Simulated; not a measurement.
# CmAs, PBE: a self-consistent calculation at fixed positions

Program: an electronic-structure code (development build), plane waves with its own PAW datasets. The cell is strained, with displaced atoms. It was generated, and needn't be a real material.

## Input

Lengths are in Å, energies in eV and positions fractional. Keys for the starting density, mixing and convergence are left out.

```yaml
crystal:
  lattice:
    - [0.023375, 2.994803, 3.027105]
    - [2.987139, 0.066568, 2.983911]
    - [2.95873, 2.923201, 0.094977]
  atoms:
    - { symbol: Cm, position: [0.449932, 0.481494, 0.523286] }
    - { symbol: As, position: [0.965707, 0.992062, 0.070756] }
kpoints:
  mp_grid: { grid: [5, 5, 5], shift: [0.5, 0.5, 0.0] }
magnetization:
  spin_polarized: true
scf:
  occupations: { method: cold, width: 0.223 }
hamiltonian:
  pseudopotentials: { kind: paw }
  xc: pbe
basis:
  ecutwfc: 420
```

## Result

- Free energy: -21052.9550 eV per cell, -10526.4775 eV per atom (its zero depends on the PAW datasets)
- Energy extrapolated to zero smearing: -21052.9550 eV per cell
- Valence electrons: 33
- k-points at the start of the run: 63
- Spin: collinear
- Total spin moment of the cell: about 7.0 μB

Electrons near each atom are the smooth valence density's integral over a sphere (radii in Å: Cm 1.40, As 1.40). The spheres may overlap, only waves up to 11 Å⁻¹ are summed, and the values aren't ionic charges. The spin moments are the program's own, from other spheres that don't overlap.

| Atom | Electrons | Spin moment, μB |
|---|---|---|
| Cm 1 | 15.38 | 6.60 |
| As 2 | 14.30 | -0.07 |

Long-wave Fourier components of the smooth valence density, as its integral over the cell times exp(-iG·r), in electrons:

| h k l | d, Å | Re | Im |
|---|---|---|---|
| 1 1 1 | 3.475 | 0.43 | -5.08 |
| 1 0 0 | 3.439 | 0.47 | -1.00 |
| 0 1 0 | 3.371 | 0.30 | -0.70 |
| 0 0 1 | 3.329 | -0.67 | -3.13 |
| 0 1 1 | 2.961 | 18.7 | -4.16 |
| 1 1 0 | 2.955 | 18.2 | 6.54 |
| 1 0 1 | 2.923 | 18.8 | -0.73 |
| 2 1 1 | 2.129 | 12.6 | 3.71 |
| 1 2 1 | 2.110 | 13.0 | 1.38 |
| 1 -1 0 | 2.083 | 13.0 | 2.37 |
| 1 1 2 | 2.078 | 11.8 | -3.51 |
| 1 0 -1 | 2.074 | 11.0 | 7.12 |
| 0 1 -1 | 2.031 | 11.8 | 4.89 |
| 2 2 1 | 1.813 | 2.93 | -2.44 |

This state isn't known to be the ground state. An open f shell has many self-consistent states, and a run often ends in a higher one.
